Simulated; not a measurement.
# TlBiS2, PBE: a self-consistent calculation at fixed positions

Program: an electronic-structure code (development build), plane waves with its own PAW datasets. The cell is strained, with displaced atoms. It was generated, and needn't be a real material.

## Input

Lengths are in Å, energies in eV and positions fractional. Keys for the starting density, mixing and convergence are left out.

```yaml
crystal:
  lattice:
    - [2.067215, 3.524013, 0.05918]
    - [-2.021169, 3.497429, 0.014848]
    - [0.063405, -2.264555, 7.073011]
  atoms:
    - { symbol: Tl, position: [0.393981, 0.555157, 0.48998] }
    - { symbol: Bi, position: [0.027166, 0.955613, 0.037787] }
    - { symbol: S, position: [0.240233, 0.232747, 0.821315] }
    - { symbol: S, position: [0.732533, 0.774039, 0.189488] }
kpoints:
  mp_grid: { grid: [5, 5, 3], shift: [0.0, 0.5, 0.0] }
magnetization:
  spin_polarized: false
scf:
  occupations: { method: fermi_dirac }
  lower_state_search: "off"
hamiltonian:
  pseudopotentials: { kind: paw }
  xc: pbe
basis:
  ecutwfc: 420
```

## Result

- Free energy: -25644.7087 eV per cell, -6411.1772 eV per atom (its zero depends on the PAW datasets)
- Energy extrapolated to zero smearing: -25644.7067 eV per cell
- Valence electrons: 40
- k-points at the start of the run: 38
- Spin: not polarised

Electrons near each atom are the smooth valence density's integral over a sphere (radii in Å: Tl 1.40, Bi 1.40, S 1.32). The spheres may overlap, only waves up to 11 Å⁻¹ are summed, and the values aren't ionic charges.

| Atom | Electrons |
|---|---|
| Tl 1 | 11.17 |
| Bi 2 | 12.90 |
| S 3 | 5.27 |
| S 4 | 5.56 |

Long-wave Fourier components of the smooth valence density, as its integral over the cell times exp(-iG·r), in electrons:

| h k l | d, Å | Re | Im |
|---|---|---|---|
| 0 0 1 | 7.095 | 5.53 | -3.85 |
| 0 0 2 | 3.548 | 11.6 | -2.86 |
| 1 0 0 | 3.520 | 2.47 | -6.47 |
| 0 1 0 | 3.462 | 2.01 | 5.09 |
| 1 1 -1 | 3.451 | -2.49 | 0.67 |
| 1 1 0 | 3.354 | 9.70 | 2.97 |
| 0 1 -1 | 3.344 | 9.25 | 1.17 |
| 1 0 -1 | 3.340 | 9.26 | 4.24 |
| 1 0 1 | 2.995 | 17.2 | 1.74 |
| 0 1 1 | 2.921 | 19.0 | -1.87 |
| 1 1 -2 | 2.902 | 15.9 | 5.76 |
| 1 1 1 | 2.736 | -0.10 | -3.28 |
| 0 1 -2 | 2.720 | -3.93 | 7.48 |
| 1 0 -2 | 2.688 | -1.65 | -1.54 |

This state isn't known to be the ground state.
